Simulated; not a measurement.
# Si4Cu4Nb5, a composed functional: a self-consistent calculation at fixed positions

Program: an electronic-structure code (development build), plane waves with its own PAW datasets. The cell is strained, with displaced atoms. It was generated, and needn't be a real material.

## Input

Lengths are in Å, energies in eV and positions fractional. Keys for the starting density, mixing and convergence are left out.

```yaml
crystal:
  lattice:
    - [-0.041445, 0.037386, 3.531108]
    - [4.842921, -4.915086, 1.653989]
    - [4.997454, 5.028174, -1.771298]
  atoms:
    - { symbol: Si, position: [0.244471, 0.193861, 0.688928] }
    - { symbol: Si, position: [0.426076, 0.315136, 0.198132] }
    - { symbol: Si, position: [0.754052, 0.813614, 0.313794] }
    - { symbol: Si, position: [0.571101, 0.686857, 0.812057] }
    - { symbol: Cu, position: [0.405386, 0.680472, 0.479002] }
    - { symbol: Cu, position: [0.082933, 0.5219, 0.689] }
    - { symbol: Cu, position: [0.615891, 0.31072, 0.518528] }
    - { symbol: Cu, position: [0.913241, 0.481957, 0.311687] }
    - { symbol: Nb, position: [0.126523, 0.061407, 0.319684] }
    - { symbol: Nb, position: [0.186988, 0.678692, 0.076392] }
    - { symbol: Nb, position: [0.889542, 0.925943, 0.679122] }
    - { symbol: Nb, position: [0.820344, 0.313023, 0.932281] }
    - { symbol: Nb, position: [0.480087, 0.997143, 0.000978] }
kpoints:
  mp_grid: { grid: [5, 3, 3], shift: [0.5, 0.5, 0.0] }
magnetization:
  spin_polarized: false
scf:
  occupations: { method: fermi_dirac }
  lower_state_search: "off"
hamiltonian:
  pseudopotentials: { kind: paw }
  xc: { exchange: { slater: 0.48, rpw86: 0.52 }, correlation: pbe }
basis:
  ecutwfc: 420
```

## Result

- Free energy: -51353.6529 eV per cell, -3950.2810 eV per atom (its zero depends on the PAW datasets)
- Energy extrapolated to zero smearing: -51353.5774 eV per cell
- Valence electrons: 157
- k-points at the start of the run: 23
- Spin: not polarised

Electrons near each atom are the smooth valence density's integral over a sphere (radii in Å: Si 1.40, Cu 1.40, Nb 1.40). The spheres may overlap, only waves up to 11 Å⁻¹ are summed, and the values aren't ionic charges.

| Atom | Electrons |
|---|---|
| Si 1 | 4.14 |
| Si 2 | 4.19 |
| Si 3 | 4.25 |
| Si 4 | 4.16 |
| Cu 5 | 19.22 |
| Cu 6 | 19.25 |
| Cu 7 | 19.23 |
| Cu 8 | 19.28 |
| Nb 9 | 11.58 |
| Nb 10 | 11.53 |
| Nb 11 | 11.52 |
| Nb 12 | 11.51 |
| Nb 13 | 11.75 |

Long-wave Fourier components of the smooth valence density, as its integral over the cell times exp(-iG·r), in electrons:

| h k l | d, Å | Re | Im |
|---|---|---|---|
| 0 0 1 | 7.087 | -27.2 | -0.97 |
| 0 1 0 | 6.925 | -27.3 | 0.79 |
| 0 1 -1 | 4.989 | 19.2 | -0.39 |
| 0 1 1 | 4.918 | 20.1 | 0.01 |
| 0 0 2 | 3.544 | 10.8 | 0.05 |
| 0 2 0 | 3.462 | 12.2 | -1.18 |
| 1 0 0 | 3.350 | 9.57 | 0.22 |
| 1 0 -1 | 3.348 | 8.08 | -3.53 |
| 1 1 -1 | 3.305 | 5.52 | -0.03 |
| 1 1 0 | 3.297 | 8.27 | -2.11 |
| 0 1 -2 | 3.173 | -2.47 | -1.42 |
| 0 1 2 | 3.136 | 12.6 | -1.34 |
| 0 2 -1 | 3.128 | 10.9 | 1.90 |
| 0 2 1 | 3.094 | -2.75 | -0.22 |

This state isn't known to be the ground state.
